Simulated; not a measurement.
# SrO6B2Sb, r2SCAN with spin-orbit coupling: a self-consistent calculation at fixed positions

Program: an electronic-structure code (development build), plane waves with its own PAW datasets. The cell is a known structure type with other elements put in, at an estimated volume. It was generated, and needn't be a real material.

## Input

Lengths are in Å, energies in eV and positions fractional. Keys for the starting density, mixing and convergence are left out.

```yaml
crystal:
  lattice:
    - [2.511743, 4.350465, 0.0]
    - [-2.511743, 4.350465, 0.0]
    - [-2.511743, 1.450152, 5.682639]
  atoms:
    - { symbol: Sr, position: [0.0, 0.0, 0.0] }
    - { symbol: O, position: [0.46, 0.213, 0.738] }
    - { symbol: O, position: [0.327, 0.722, 0.738] }
    - { symbol: O, position: [0.951, 0.589, 0.738] }
    - { symbol: O, position: [0.54, 0.787, 0.262] }
    - { symbol: O, position: [0.673, 0.278, 0.262] }
    - { symbol: O, position: [0.049, 0.411, 0.262] }
    - { symbol: B, position: [0.262, 0.476, 0.786] }
    - { symbol: B, position: [0.738, 0.524, 0.214] }
    - { symbol: Sb, position: [0.5, 0.0, 0.5] }
kpoints:
  mp_grid: { grid: [4, 5, 3], shift: [0.0, 0.5, 0.0] }
magnetization:
  noncollinear: true
  spin_orbit: true
scf:
  occupations: { method: cold, width: 0.1825 }
hamiltonian:
  pseudopotentials: { kind: paw_fr }
  xc: r2scan
basis:
  ecutwfc: 500
```

## Result

- Free energy: -13769.3262 eV per cell, -1376.9326 eV per atom (its zero depends on the PAW datasets)
- Energy extrapolated to zero smearing: -13769.3286 eV per cell
- Valence electrons: 67
- k-points at the start of the run: 31
- Spin: spinor wavefunctions, with every site's spin moment under 0.01 μB

Electrons near each atom are the smooth valence density's integral over a sphere (radii in Å: Sr 1.40, O 0.95, B 1.15, Sb 1.40). The spheres may overlap, only waves up to 11 Å⁻¹ are summed, and the values aren't ionic charges.

| Atom | Electrons |
|---|---|
| Sr 1 | 7.97 |
| O 2 | 5.92 |
| O 3 | 5.92 |
| O 4 | 5.92 |
| O 5 | 5.92 |
| O 6 | 5.92 |
| O 7 | 5.92 |
| B 8 | 5.60 |
| B 9 | 5.60 |
| Sb 10 | 13.05 |

Long-wave Fourier components of the smooth valence density, as its integral over the cell times exp(-iG·r), in electrons:

| h k l | d, Å | Re | Im |
|---|---|---|---|
| 0 0 1 | 5.683 | -6.26 | 0.00 |
| 0 1 1 | 4.215 | -9.78 | 0.00 |
| 1 0 0 | 4.215 | -9.78 | 0.00 |
| 1 1 0 | 4.215 | -9.78 | 0.00 |
| 0 1 0 | 3.875 | 4.93 | 0.00 |
| 1 0 -1 | 3.875 | 4.93 | 0.00 |
| 1 1 1 | 3.875 | 4.93 | 0.00 |
| 0 1 2 | 3.045 | 23.7 | 0.00 |
| 1 0 1 | 3.045 | 23.7 | 0.00 |
| 1 1 -1 | 3.045 | 23.7 | 0.00 |
| 0 0 2 | 2.841 | -15.4 | 0.00 |
| 0 1 -1 | 2.684 | 0.56 | 0.00 |
| 1 0 -2 | 2.684 | 0.56 | 0.00 |
| 1 1 2 | 2.684 | 0.56 | 0.00 |

This state isn't known to be the ground state.
